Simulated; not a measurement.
# Re, a composed functional: a self-consistent calculation at fixed positions

Program: an electronic-structure code (development build), plane waves with its own PAW datasets. The cell is a known structure type with other elements put in, at an estimated volume. It was generated, and needn't be a real material.

## Input

Lengths are in Å, energies in eV and positions fractional. Keys for the starting density, mixing and convergence are left out.

```yaml
crystal:
  lattice:
    - [-1.531721, 1.531721, 1.531721]
    - [1.531721, -1.531721, 1.531721]
    - [1.531721, 1.531721, -1.531721]
  atoms:
    - { symbol: Re, position: [0.0, 0.0, 0.0], spin: 2.0 }
kpoints:
  mp_grid: { grid: [8, 8, 8], shift: [0, 0, 0] }
magnetization:
  spin_polarized: true
scf:
  occupations: { method: fermi_dirac }
hamiltonian:
  pseudopotentials: { kind: paw }
  xc:
    exchange: pbe
    correlation: pbe
    exx: [{ coeff: 0.345, omega: 0.852 }, { coeff: 0.097 }]
basis:
  ecutwfc: 420
```

## Result

- Free energy: -10868.3923 eV per cell, -10868.3923 eV per atom (its zero depends on the PAW datasets)
- Energy extrapolated to zero smearing: -10868.3834 eV per cell
- Valence electrons: 15
- k-points at the start of the run: 29
- Spin: collinear, with every site's spin moment under 0.01 μB

Electrons near each atom are the smooth valence density's integral over a sphere (radii in Å: Re 1.40). The spheres may overlap, only waves up to 11 Å⁻¹ are summed, and the values aren't ionic charges.

| Atom | Electrons |
|---|---|
| Re 1 | 14.05 |

Long-wave Fourier components of the smooth valence density, as its integral over the cell times exp(-iG·r), in electrons:

| h k l | d, Å | Re | Im |
|---|---|---|---|
| 0 0 1 | 2.166 | 5.18 | 0.00 |
| 0 1 0 | 2.166 | 5.18 | 0.00 |
| 0 1 -1 | 2.166 | 5.18 | 0.00 |
| 1 0 0 | 2.166 | 5.18 | 0.00 |
| 1 0 -1 | 2.166 | 5.18 | 0.00 |
| 1 -1 0 | 2.166 | 5.18 | 0.00 |
| 1 1 -1 | 1.532 | 2.32 | 0.00 |
| 1 -1 1 | 1.532 | 2.32 | 0.00 |
| 1 -1 -1 | 1.532 | 2.32 | 0.00 |
| 0 1 1 | 1.251 | 1.19 | 0.00 |
| 0 1 -2 | 1.251 | 1.19 | 0.00 |
| 1 0 1 | 1.251 | 1.19 | 0.00 |
| 1 0 -2 | 1.251 | 1.19 | 0.00 |
| 1 -2 0 | 1.251 | 1.19 | 0.00 |

This state isn't known to be the ground state.
